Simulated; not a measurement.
# Sn3O4F3, PBE: a self-consistent calculation at fixed positions

Program: an electronic-structure code (development build), plane waves with its own PAW datasets. The cell is a crystal's, with a point defect. It was generated, and needn't be a real material.

## Input

Lengths are in Å, energies in eV and positions fractional. Keys for the starting density, mixing and convergence are left out.

```yaml
crystal:
  lattice:
    - [5.949043, 3.489403, 1.515905]
    - [-5.919536, 3.447121, 1.49656]
    - [-0.021864, -7.020397, 1.690046]
  atoms:
    - { symbol: Sn, position: [0.616463, 0.608582, 0.274252] }
    - { symbol: Sn, position: [0.291391, 0.667058, 0.643339] }
    - { symbol: Sn, position: [0.635553, 0.278753, 0.61016] }
    - { symbol: O, position: [0.163488, 0.172821, 0.969901] }
    - { symbol: O, position: [0.933968, 0.172551, 0.165099] }
    - { symbol: O, position: [0.177982, 0.977249, 0.180285] }
    - { symbol: F, position: [0.3576, 0.496077, 0.811765] }
    - { symbol: F, position: [0.813238, 0.387288, 0.501387] }
    - { symbol: F, position: [0.496534, 0.814882, 0.35492] }
    - { symbol: O, position: [0.640282, 0.633933, 0.664904] }
kpoints:
  mp_grid: { grid: [4, 4, 4], shift: [0.0, 0.0, 0.0] }
magnetization:
  spin_polarized: false
scf:
  occupations: { method: fermi_dirac, width: 0.0174 }
  lower_state_search: "off"
hamiltonian:
  pseudopotentials: { kind: paw }
  xc: pbe
basis:
  ecutwfc: 420
```

## Result

- Free energy: -22755.4813 eV per cell, -2275.5481 eV per atom (its zero depends on the PAW datasets)
- Energy extrapolated to zero smearing: -22755.4742 eV per cell
- Valence electrons: 87
- k-points at the start of the run: 36
- Spin: not polarised

Electrons near each atom are the smooth valence density's integral over a sphere (radii in Å: Sn 1.40, O 0.95, F 0.96). The spheres may overlap, only waves up to 11 Å⁻¹ are summed, and the values aren't ionic charges.

| Atom | Electrons |
|---|---|
| Sn 1 | 12.13 |
| Sn 2 | 11.94 |
| Sn 3 | 12.41 |
| O 4 | 5.33 |
| O 5 | 5.27 |
| O 6 | 5.31 |
| F 7 | 6.67 |
| F 8 | 6.79 |
| F 9 | 6.72 |
| O 10 | 5.33 |

Long-wave Fourier components of the smooth valence density, as its integral over the cell times exp(-iG·r), in electrons:

| h k l | d, Å | Re | Im |
|---|---|---|---|
| 1 0 -1 | 6.041 | 7.29 | -10.3 |
| 0 1 -1 | 6.004 | 10.3 | 7.97 |
| 1 -1 0 | 5.934 | 5.19 | 6.98 |
| 0 0 1 | 4.347 | -16.1 | 1.58 |
| 1 0 0 | 4.257 | -18.0 | 2.28 |
| 0 1 0 | 4.243 | -16.6 | 2.13 |
| 1 -1 1 | 3.507 | 17.3 | -5.17 |
| 1 -1 -1 | 3.506 | 18.8 | 12.3 |
| 1 1 -2 | 3.494 | -10.8 | 24.6 |
| 2 -1 -1 | 3.453 | -12.5 | -21.7 |
| 1 1 -1 | 3.439 | 13.6 | -6.40 |
| 1 -2 1 | 3.432 | -14.8 | 17.3 |
| 1 0 -2 | 3.079 | 8.78 | 6.37 |
| 0 1 -2 | 3.074 | 11.4 | -16.6 |

This state isn't known to be the ground state.
